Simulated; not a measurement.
# YGa4Ho2, PBE: a self-consistent calculation at fixed positions

Program: an electronic-structure code (development build), plane waves with its own PAW datasets. The cell is a known structure type with other elements put in, then strained and with its atoms displaced. It was generated, and needn't be a real material.

## Input

Lengths are in Å, energies in eV and positions fractional. Keys for the starting density, mixing and convergence are left out.

```yaml
crystal:
  lattice:
    - [-3.570514, 3.6469, 2.938149]
    - [3.551236, -3.710716, 2.992659]
    - [3.465184, 3.605386, -3.016254]
  atoms:
    - { symbol: "Y", position: [0.998631, 0.997114, 0.007217] }
    - { symbol: Ga, position: [0.330868, 0.291081, 0.585633] }
    - { symbol: Ga, position: [0.197415, 0.671351, 0.001] }
    - { symbol: Ga, position: [0.736941, 0.691736, 0.412753] }
    - { symbol: Ga, position: [0.723402, 0.285581, 0.994745] }
    - { symbol: Ho, position: [0.733081, 0.241014, 0.469206] }
    - { symbol: Ho, position: [0.259233, 0.725693, 0.50076] }
kpoints:
  mp_grid: { grid: [4, 4, 4], shift: [0.0, 0.0, 0.0] }
magnetization:
  spin_polarized: true
scf:
  occupations: { method: fermi_dirac }
hamiltonian:
  pseudopotentials: { kind: paw }
  xc: pbe
basis:
  ecutwfc: 420
```

## Result

- Free energy: -41621.4267 eV per cell, -5945.9181 eV per atom (its zero depends on the PAW datasets)
- Energy extrapolated to zero smearing: -41621.2719 eV per cell
- Valence electrons: 105
- k-points at the start of the run: 36
- Spin: collinear
- Total spin moment of the cell: about 7.3 μB

Electrons near each atom are the smooth valence density's integral over a sphere (radii in Å: Y 1.40, Ga 1.40, Ho 1.40). The spheres may overlap, only waves up to 11 Å⁻¹ are summed, and the values aren't ionic charges. The spin moments are the program's own, from other spheres that don't overlap.

| Atom | Electrons | Spin moment, μB |
|---|---|---|
| Y 1 | 8.87 | 0.01 |
| Ga 2 | 12.03 | 0.00 |
| Ga 3 | 12.15 | -0.01 |
| Ga 4 | 12.02 | -0.01 |
| Ga 5 | 12.15 | 0.00 |
| Ho 6 | 19.10 | 3.59 |
| Ho 7 | 19.08 | 3.55 |

Long-wave Fourier components of the smooth valence density, as its integral over the cell times exp(-iG·r), in electrons:

| h k l | d, Å | Re | Im |
|---|---|---|---|
| 1 -1 0 | 5.117 | -26.5 | -5.73 |
| 0 0 1 | 4.968 | -23.3 | -3.45 |
| 0 1 -1 | 4.639 | -0.37 | -0.68 |
| 1 0 -1 | 4.544 | 3.96 | 2.10 |
| 1 0 0 | 4.542 | 0.37 | 1.75 |
| 0 1 0 | 4.513 | -8.30 | -1.40 |
| 1 -1 1 | 3.624 | 0.14 | 2.17 |
| 1 -1 -1 | 3.507 | 0.36 | -2.36 |
| 1 1 -1 | 2.965 | 11.6 | 2.40 |
| 1 -2 1 | 2.876 | 4.93 | 1.30 |
| 2 -1 0 | 2.837 | 9.21 | 3.10 |
| 0 1 -2 | 2.830 | 4.03 | 0.82 |
| 1 -2 0 | 2.816 | 14.2 | 0.58 |
| 2 -1 -1 | 2.809 | 0.72 | 3.75 |

This state isn't known to be the ground state. An open f shell has many self-consistent states, and a run often ends in a higher one.
